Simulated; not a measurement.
# P2Sr3O8, PBEsol: a self-consistent calculation at fixed positions

Program: an electronic-structure code (development build), plane waves with its own PAW datasets. The cell is strained, with displaced atoms. It was generated, and needn't be a real material.

## Input

Lengths are in Å, energies in eV and positions fractional. Keys for the starting density, mixing and convergence are left out.

```yaml
crystal:
  lattice:
    - [5.362027, -0.017637, 0.014149]
    - [-2.696288, 4.662614, -0.006592]
    - [-2.668792, 1.560766, 6.557841]
  atoms:
    - { symbol: P, position: [0.423365, 0.583309, 0.23939] }
    - { symbol: P, position: [0.604836, 0.431669, 0.784248] }
    - { symbol: Sr, position: [0.03712, 0.020355, 0.007139] }
    - { symbol: Sr, position: [0.223969, 0.773989, 0.646217] }
    - { symbol: Sr, position: [0.77999, 0.189774, 0.383036] }
    - { symbol: O, position: [0.333686, 0.658813, 0.016009] }
    - { symbol: O, position: [0.660097, 0.313462, 0.021555] }
    - { symbol: O, position: [0.281463, 0.699223, 0.311406] }
    - { symbol: O, position: [0.269118, 0.249056, 0.301955] }
    - { symbol: O, position: [0.769263, 0.72188, 0.30784] }
    - { symbol: O, position: [0.71897, 0.264947, 0.695361] }
    - { symbol: O, position: [0.269357, 0.279018, 0.695331] }
    - { symbol: O, position: [0.702595, 0.743295, 0.715067] }
kpoints:
  mp_grid: { grid: [4, 4, 3], shift: [0.5, 0.0, 0.0] }
magnetization:
  spin_polarized: false
scf:
  occupations: { method: gaussian, width: 0.098 }
  lower_state_search: "off"
hamiltonian:
  pseudopotentials: { kind: paw }
  xc: pbesol
basis:
  ecutwfc: 420
```

## Result

- Free energy: -16460.2511 eV per cell, -1266.1732 eV per atom (its zero depends on the PAW datasets)
- Energy extrapolated to zero smearing: -16460.2511 eV per cell
- Valence electrons: 88
- k-points at the start of the run: 24
- Spin: not polarised

Electrons near each atom are the smooth valence density's integral over a sphere (radii in Å: P 1.39, Sr 1.40, O 0.95). The spheres may overlap, only waves up to 11 Å⁻¹ are summed, and the values aren't ionic charges.

| Atom | Electrons |
|---|---|
| P 1 | 10.48 |
| P 2 | 9.71 |
| Sr 3 | 8.05 |
| Sr 4 | 8.07 |
| Sr 5 | 8.08 |
| O 6 | 5.97 |
| O 7 | 5.84 |
| O 8 | 5.94 |
| O 9 | 5.93 |
| O 10 | 5.86 |
| O 11 | 5.75 |
| O 12 | 5.90 |
| O 13 | 6.02 |

Long-wave Fourier components of the smooth valence density, as the integral over the cell of the density times exp(-iG·r), in electrons:

| h k l | d, Å | Re | Im |
|---|---|---|---|
| 0 0 1 | 6.565 | -1.49 | -0.55 |
| 1 -1 -1 | 4.530 | -2.30 | -0.77 |
| 0 1 0 | 4.529 | -4.30 | -0.99 |
| 1 0 0 | 4.514 | -5.87 | -1.56 |
| 1 -1 0 | 4.219 | 3.10 | 1.63 |
| 0 1 1 | 4.208 | 2.39 | -0.24 |
| 1 0 -1 | 4.185 | 3.14 | -0.05 |
| 1 0 1 | 3.382 | -3.64 | -2.56 |
| 0 1 -1 | 3.382 | -2.82 | -0.63 |
| 1 -1 -2 | 3.377 | -4.93 | -2.27 |
| 0 0 2 | 3.282 | -12.4 | -0.70 |
| 1 -1 1 | 3.015 | 8.79 | -2.26 |
| 0 1 2 | 3.007 | 7.50 | -2.05 |
| 1 0 -2 | 2.994 | 9.84 | -1.52 |

This state isn't known to be the ground state.
